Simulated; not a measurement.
# Te2F7Pb2, a composed functional: a self-consistent calculation at fixed positions

Program: an electronic-structure code (development build), plane waves with its own PAW datasets. The cell is a crystal's, with a point defect. It was generated, and needn't be a real material.

## Input

Lengths are in Å, energies in eV and positions fractional. Keys for the starting density, mixing and convergence are left out.

```yaml
crystal:
  lattice:
    - [-0.026926, 6.216608, -0.010624]
    - [6.319809, -0.026926, -0.034323]
    - [3.18426, 3.106547, -6.626701]
  atoms:
    - { symbol: Te, position: [0.361884, 0.130811, 0.752249] }
    - { symbol: Te, position: [0.640934, 0.863501, 0.253247] }
    - { symbol: F, position: [0.805134, 0.648469, 0.219662] }
    - { symbol: F, position: [0.120929, 0.001557, 0.712353] }
    - { symbol: F, position: [0.675434, 0.291119, 0.712992] }
    - { symbol: F, position: [0.215197, 0.387508, 0.769628] }
    - { symbol: F, position: [0.862896, 0.005572, 0.288043] }
    - { symbol: F, position: [0.504216, 0.844645, 0.769888] }
    - { symbol: F, position: [0.366362, 0.712289, 0.272061] }
    - { symbol: Pb, position: [0.883092, 0.612008, 0.77302] }
    - { symbol: Pb, position: [0.124434, 0.382001, 0.243077] }
kpoints:
  mp_grid: { grid: [3, 3, 3], shift: [0.5, 0.5, 0.0] }
magnetization:
  spin_polarized: false
scf:
  occupations: { method: fermi_dirac, width: 0.0429 }
  lower_state_search: "off"
hamiltonian:
  pseudopotentials: { kind: paw }
  xc: { exchange: r2scan, correlation: pbe }
total_charge: -2
basis:
  ecutwfc: 500
```

## Result

- Free energy: -43478.1612 eV per cell, -3952.5601 eV per atom (its zero depends on the PAW datasets)
- Energy extrapolated to zero smearing: -43478.1429 eV per cell
- Valence electrons: 111
- k-points at the start of the run: 14
- Spin: not polarised

Electrons near each atom are the smooth valence density's integral over a sphere (radii in Å: Te 1.40, F 0.96, Pb 1.40). The spheres may overlap, only waves up to 11 Å⁻¹ are summed, and the values aren't ionic charges.

| Atom | Electrons |
|---|---|
| Te 1 | 14.73 |
| Te 2 | 15.35 |
| F 3 | 6.91 |
| F 4 | 6.84 |
| F 5 | 6.77 |
| F 6 | 6.84 |
| F 7 | 6.89 |
| F 8 | 6.79 |
| F 9 | 6.85 |
| Pb 10 | 11.83 |
| Pb 11 | 11.86 |

Long-wave Fourier components of the smooth valence density, as its integral over the cell times exp(-iG·r), in electrons:

| h k l | d, Å | Re | Im |
|---|---|---|---|
| 0 0 1 | 6.604 | -0.56 | 6.58 |
| 0 1 1 | 5.725 | 16.2 | 4.73 |
| 0 1 0 | 5.676 | 5.54 | 6.05 |
| 1 0 1 | 5.632 | 16.4 | -5.27 |
| 1 0 0 | 5.617 | -2.09 | 1.11 |
| 1 -1 0 | 4.451 | 4.76 | 7.25 |
| 1 1 1 | 4.413 | -2.56 | -2.34 |
| 1 -1 -1 | 3.700 | -41.3 | 4.40 |
| 1 1 2 | 3.687 | 31.8 | 0.57 |
| 1 -1 1 | 3.682 | 41.0 | -6.11 |
| 1 1 0 | 3.652 | -33.6 | -4.41 |
| 0 1 2 | 3.631 | -9.71 | -4.88 |
| 1 0 2 | 3.599 | 3.62 | -1.25 |
| 0 1 -1 | 3.594 | -23.1 | -0.50 |

This state isn't known to be the ground state.
